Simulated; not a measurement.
# Te2Rb4O6, revPBE: a self-consistent calculation at fixed positions

Program: an electronic-structure code (development build), plane waves with its own PAW datasets. The cell is a slab in vacuum. It was generated, and needn't be a real material.

## Input

Lengths are in Å, energies in eV and positions fractional. Keys for the starting density, mixing and convergence are left out.

```yaml
crystal:
  lattice:
    - [6.545082, 0.0, 0.0]
    - [-0.05591, -7.512974, 0.0]
    - [0.0, 0.0, 13.107591]
  atoms:
    - { symbol: Te, position: [0.202415, 0.632496, 0.110799] }
    - { symbol: Te, position: [0.197613, 0.347578, 0.380237] }
    - { symbol: Rb, position: [0.177796, 0.882646, 0.394384] }
    - { symbol: Rb, position: [0.2126, 0.120949, 0.113317] }
    - { symbol: O, position: [0.687733, 0.542689, 0.066348] }
    - { symbol: O, position: [0.205968, 0.455709, 0.035443] }
    - { symbol: Rb, position: [0.689731, 0.486365, 0.25563] }
    - { symbol: Rb, position: [0.7001, 0.00921, 0.262553] }
    - { symbol: O, position: [0.962975, 0.774077, 0.173243] }
    - { symbol: O, position: [0.978438, 0.194787, 0.327086] }
    - { symbol: O, position: [0.396977, 0.243481, 0.33709] }
    - { symbol: O, position: [0.430191, 0.806291, 0.171013] }
kpoints:
  mp_grid: { grid: [3, 3, 1], shift: [0.5, 0.5, 0.0] }
magnetization:
  spin_polarized: false
scf:
  occupations: { method: methfessel_paxton, width: 0.0725 }
  lower_state_search: "off"
hamiltonian:
  pseudopotentials: { kind: paw }
  xc: revpbe
basis:
  ecutwfc: 420
```

## Result

- Free energy: -30463.8987 eV per cell, -2538.6582 eV per atom (its zero depends on the PAW datasets)
- Energy extrapolated to zero smearing: -30463.8951 eV per cell
- Valence electrons: 104
- k-points at the start of the run: 5
- Spin: not polarised

Electrons near each atom are the smooth valence density's integral over a sphere (radii in Å: Te 1.40, Rb 1.40, O 0.95). The spheres may overlap, only waves up to 11 Å⁻¹ are summed, and the values aren't ionic charges.

| Atom | Electrons |
|---|---|
| Te 1 | 14.85 |
| Te 2 | 15.21 |
| Rb 3 | 7.46 |
| Rb 4 | 7.47 |
| O 5 | 5.29 |
| O 6 | 5.83 |
| Rb 7 | 7.51 |
| Rb 8 | 7.54 |
| O 9 | 5.51 |
| O 10 | 5.65 |
| O 11 | 5.97 |
| O 12 | 5.50 |

Long-wave Fourier components of the smooth valence density, as its integral over the cell times exp(-iG·r), in electrons:

| h k l | d, Å | Re | Im |
|---|---|---|---|
| 0 0 1 | 13.108 | 10.7 | -72.9 |
| 0 1 0 | 7.513 | -13.1 | -2.67 |
| 0 0 2 | 6.554 | -11.9 | -4.59 |
| 1 0 0 | 6.545 | 9.37 | -30.0 |
| 0 1 1 | 6.518 | -14.2 | 23.1 |
| 0 1 -1 | 6.518 | -10.1 | 16.0 |
| 1 0 1 | 5.856 | -16.2 | -5.48 |
| 1 0 -1 | 5.856 | 12.5 | 3.94 |
| 1 -1 0 | 4.953 | 5.11 | 6.56 |
| 0 1 2 | 4.939 | 18.4 | 8.27 |
| 0 1 -2 | 4.939 | -41.0 | -6.05 |
| 1 1 0 | 4.917 | -4.96 | 5.26 |
| 1 -1 1 | 4.633 | -4.80 | -3.91 |
| 1 -1 -1 | 4.633 | -11.4 | 2.17 |

This state isn't known to be the ground state.
